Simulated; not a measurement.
# Ni4Si2O8, PBE +U: a self-consistent calculation at fixed positions

Program: an electronic-structure code (development build), plane waves with its own PAW datasets. The cell matches entry 9005821 of the Crystallography Open Database, at 1.001 times its volume per atom.

## Input

Lengths are in Å, energies in eV and positions fractional. Keys for the starting density, mixing and convergence are left out.

```yaml
crystal:
  lattice:
    - [0.0, 4.04744508, 4.04744508]
    - [4.04744508, 0.0, 4.04744508]
    - [4.04744508, 4.04744508, 0.0]
  atoms:
    - { symbol: Ni, position: [0.625, 0.625, 0.625] }
    - { symbol: Ni, position: [0.125, 0.625, 0.625] }
    - { symbol: Ni, position: [0.625, 0.625, 0.125] }
    - { symbol: Ni, position: [0.625, 0.125, 0.625] }
    - { symbol: Si, position: [0.0, 0.0, 0.0] }
    - { symbol: Si, position: [0.25, 0.25, 0.25] }
    - { symbol: O, position: [0.3685, 0.3685, 0.3685] }
    - { symbol: O, position: [0.3555, 0.8815, 0.8815] }
    - { symbol: O, position: [0.3685, 0.3685, 0.8945] }
    - { symbol: O, position: [0.8815, 0.3555, 0.8815] }
    - { symbol: O, position: [0.8945, 0.3685, 0.3685] }
    - { symbol: O, position: [0.8815, 0.8815, 0.8815] }
    - { symbol: O, position: [0.3685, 0.8945, 0.3685] }
    - { symbol: O, position: [0.8815, 0.8815, 0.3555] }
kpoints:
  mp_grid: { grid: [4, 4, 4], shift: [0.0, 0.0, 0.0] }
magnetization:
  spin_polarized: true
scf:
  occupations: { method: fermi_dirac, width: 0.012 }
hamiltonian:
  pseudopotentials: { kind: paw }
  xc: pbe
  hubbard: { projectors: atomic, sites: [{ species: Ni, l: d, u_eff: 5.8 }] }
basis:
  ecutwfc: 420
```

## Result

- Free energy: -29166.5376 eV per cell, -2083.3241 eV per atom (its zero depends on the PAW datasets)
- Energy extrapolated to zero smearing: -29166.5376 eV per cell
- Valence electrons: 128
- k-points at the start of the run: 36 (the crystal's symmetry wasn't imposed)
- Spin: collinear
- Total spin moment of the cell: about 8.0 μB

Electrons near each atom are the smooth valence density's integral over a sphere (radii in Å: Ni 1.38, Si 1.40, O 0.95). The spheres may overlap, only waves up to 11 Å⁻¹ are summed, and the values aren't ionic charges. The spin moments are the program's own, from other spheres that don't overlap.

| Atom | Electrons | Spin moment, μB |
|---|---|---|
| Ni 1 | 17.55 | 1.69 |
| Ni 2 | 17.55 | 1.69 |
| Ni 3 | 17.55 | 1.69 |
| Ni 4 | 17.55 | 1.69 |
| Si 5 | 6.62 | 0.01 |
| Si 6 | 6.62 | 0.01 |
| O 7 | 5.86 | 0.10 |
| O 8 | 5.86 | 0.10 |
| O 9 | 5.86 | 0.10 |
| O 10 | 5.86 | 0.10 |
| O 11 | 5.86 | 0.10 |
| O 12 | 5.86 | 0.10 |
| O 13 | 5.86 | 0.10 |
| O 14 | 5.86 | 0.10 |

Long-wave Fourier components of the smooth valence density, as its integral over the cell times exp(-iG·r), in electrons:

| h k l | d, Å | Re | Im |
|---|---|---|---|
| 0 0 1 | 4.674 | -18.1 | 18.1 |
| 0 1 0 | 4.674 | -18.1 | 18.1 |
| 1 0 0 | 4.674 | -18.1 | 18.1 |
| 1 1 1 | 4.674 | -18.1 | -18.1 |
| 0 1 -1 | 2.862 | 1.71 | 0.00 |
| 1 0 -1 | 2.862 | 1.71 | 0.00 |
| 1 1 2 | 2.862 | 1.71 | 0.00 |
| 1 2 1 | 2.862 | 1.71 | 0.00 |
| 1 -1 0 | 2.862 | 1.71 | 0.00 |
| 2 1 1 | 2.862 | 1.71 | 0.00 |
| 0 1 2 | 2.441 | 17.9 | 17.9 |
| 0 2 1 | 2.441 | 17.9 | 17.9 |
| 1 0 2 | 2.441 | 17.9 | 17.9 |
| 1 1 -1 | 2.441 | 17.9 | -17.9 |

This state isn't known to be the ground state.
